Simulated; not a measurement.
# In3Y3Ge2Ni, PBE0: a self-consistent calculation at fixed positions

Program: an electronic-structure code (development build), plane waves with its own PAW datasets. The cell is a known structure type with other elements put in, at an estimated volume. It was generated, and needn't be a real material.

## Input

Lengths are in Å, energies in eV and positions fractional. Keys for the starting density, mixing and convergence are left out.

```yaml
crystal:
  lattice:
    - [7.409089, 0.0, 0.0]
    - [0.0, 7.409089, 0.0]
    - [0.0, 0.0, 4.432273]
  atoms:
    - { symbol: In, position: [0.2268, 0.0, 0.5] }
    - { symbol: In, position: [0.7732, 0.7732, 0.5] }
    - { symbol: In, position: [0.0, 0.2268, 0.5] }
    - { symbol: "Y", position: [0.5963, 0.0, 0.0] }
    - { symbol: "Y", position: [0.4037, 0.4037, 0.0] }
    - { symbol: "Y", position: [0.0, 0.5963, 0.0] }
    - { symbol: Ge, position: [0.33333, 0.66667, 0.5] }
    - { symbol: Ge, position: [0.66667, 0.33333, 0.5] }
    - { symbol: Ni, position: [0.0, 0.0, 0.0] }
kpoints:
  mp_grid: { grid: [1, 1, 2], shift: [0, 0, 0] }
magnetization:
  spin_polarized: false
scf:
  occupations: { method: fermi_dirac, width: 0.0394 }
hamiltonian:
  pseudopotentials: { kind: paw }
  xc: pbe0
basis:
  ecutwfc: 420
```

## Result

The hybrid ran on the mesh above. Its free energy and density were then corrected to a 3×3×4 mesh, by adding the change that a PBE run showed between the two meshes.

- Free energy: -42785.7417 eV per cell, -4753.9713 eV per atom (its zero depends on the PAW datasets)
- Valence electrons: 118
- k-points at the start of the run: 2
- Spin: not polarised

Electrons near each atom are the smooth valence density's integral over a sphere (radii in Å: In 1.40, Y 1.40, Ge 1.40, Ni 1.38). The spheres may overlap, only waves up to 11 Å⁻¹ are summed, and the values aren't ionic charges.

| Atom | Electrons |
|---|---|
| In 1 | 11.66 |
| In 2 | 11.48 |
| In 3 | 11.66 |
| Y 4 | 8.69 |
| Y 5 | 8.76 |
| Y 6 | 8.69 |
| Ge 7 | 12.79 |
| Ge 8 | 12.79 |
| Ni 9 | 17.42 |

Long-wave Fourier components of the smooth valence density, as its integral over the cell times exp(-iG·r), in electrons:

| h k l | d, Å | Re | Im |
|---|---|---|---|
| 0 1 0 | 7.409 | 13.1 | 0.01 |
| 1 0 0 | 7.409 | 13.1 | 0.01 |
| 1 1 0 | 5.239 | 23.2 | -0.92 |
| 1 -1 0 | 5.239 | 12.7 | 0.00 |
| 0 0 1 | 4.432 | -14.9 | 0.00 |
| 0 1 1 | 3.804 | 10.2 | 0.03 |
| 0 1 -1 | 3.804 | 10.2 | 0.03 |
| 1 0 1 | 3.804 | 10.2 | 0.03 |
| 1 0 -1 | 3.804 | 10.2 | 0.03 |
| 0 2 0 | 3.704 | 6.83 | 0.00 |
| 2 0 0 | 3.704 | 6.83 | 0.00 |
| 1 1 1 | 3.384 | -7.98 | 26.2 |
| 1 1 -1 | 3.384 | -7.98 | 26.2 |
| 1 -1 1 | 3.384 | 10.3 | 0.00 |

This state isn't known to be the ground state.
